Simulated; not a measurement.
# LiRhF6, r2SCAN with spin-orbit coupling: a self-consistent calculation at fixed positions

Program: an electronic-structure code (development build), plane waves with its own PAW datasets. The cell matches entry 1531406 of the Crystallography Open Database, at 1.049 times its volume per atom.

## Input

Lengths are in Å, energies in eV and positions fractional. Keys for the starting density, mixing and convergence are left out.

```yaml
crystal:
  lattice:
    - [2.550799, 4.41811, 0.0]
    - [-2.550799, 4.41811, 0.0]
    - [0.0, -2.945407, 4.5929]
  atoms:
    - { symbol: Li, position: [0.5, 0.5, 0.5] }
    - { symbol: Rh, position: [0.0, 0.0, 0.0], spin: 1, spin_axis: [0.0, -0.53983, 0.84178] }
    - { symbol: F, position: [0.2352, 0.8902, 0.7615] }
    - { symbol: F, position: [0.6361, 0.2352, 0.7615] }
    - { symbol: F, position: [0.8902, 0.6361, 0.7615] }
    - { symbol: F, position: [0.7648, 0.1098, 0.2385] }
    - { symbol: F, position: [0.3639, 0.7648, 0.2385] }
    - { symbol: F, position: [0.1098, 0.3639, 0.2385] }
kpoints:
  mp_grid: { grid: [4, 4, 4], shift: [0.0, 0.0, 0.5] }
magnetization:
  noncollinear: true
  spin_orbit: true
scf:
  occupations: { method: fermi_dirac }
hamiltonian:
  pseudopotentials: { kind: paw_fr }
  xc: r2scan
basis:
  ecutwfc: 500
```

## Result

- Free energy: -11470.5361 eV per cell, -1433.8170 eV per atom (its zero depends on the PAW datasets)
- Energy extrapolated to zero smearing: -11470.4636 eV per cell
- Valence electrons: 62
- k-points at the start of the run: 32
- Spin: spinor wavefunctions
- Total spin moment of the cell: about (0.0, -1.1, 1.7) μB

Electrons near each atom are the smooth valence density's integral over a sphere (radii in Å: Li 1.40, Rh 1.40, F 0.96). The spheres may overlap, only waves up to 11 Å⁻¹ are summed, and the values aren't ionic charges. The spin moments are the program's own, under a smooth weight round each atom that overlaps its neighbours', so an atom can show some of a neighbour's spin and they needn't add up to the total.

| Atom | Electrons | Spin moment (x, y, z), μB |
|---|---|---|
| Li 1 | 3.06 | 0.00, -0.01, 0.01 |
| Rh 2 | 17.11 | 0.00, -0.60, 0.94 |
| F 3 | 6.70 | 0.00, -0.11, 0.17 |
| F 4 | 6.69 | 0.00, -0.11, 0.17 |
| F 5 | 6.69 | 0.00, -0.11, 0.17 |
| F 6 | 6.70 | 0.00, -0.11, 0.17 |
| F 7 | 6.69 | 0.00, -0.11, 0.17 |
| F 8 | 6.69 | 0.00, -0.11, 0.17 |

Long-wave Fourier components of the smooth valence density, as its integral over the cell times exp(-iG·r), in electrons:

| h k l | d, Å | Re | Im |
|---|---|---|---|
| 0 0 1 | 4.593 | 13.7 | 0.00 |
| 0 1 0 | 4.207 | 13.1 | 0.00 |
| 1 0 0 | 4.207 | 13.1 | 0.00 |
| 1 1 -1 | 4.207 | 13.1 | 0.00 |
| 0 1 -1 | 3.719 | 18.7 | 0.00 |
| 1 0 -1 | 3.719 | 18.7 | 0.00 |
| 1 1 0 | 3.719 | 18.7 | 0.00 |
| 0 1 1 | 2.717 | 7.27 | 0.00 |
| 1 0 1 | 2.717 | 7.27 | 0.00 |
| 1 1 -2 | 2.717 | 7.27 | 0.00 |
| 1 -1 0 | 2.551 | -3.17 | 0.00 |
| 1 2 -1 | 2.551 | -3.17 | 0.00 |
| 2 1 -1 | 2.551 | -3.17 | 0.00 |
| 0 1 -2 | 2.338 | 5.14 | 0.00 |

This state isn't known to be the ground state.
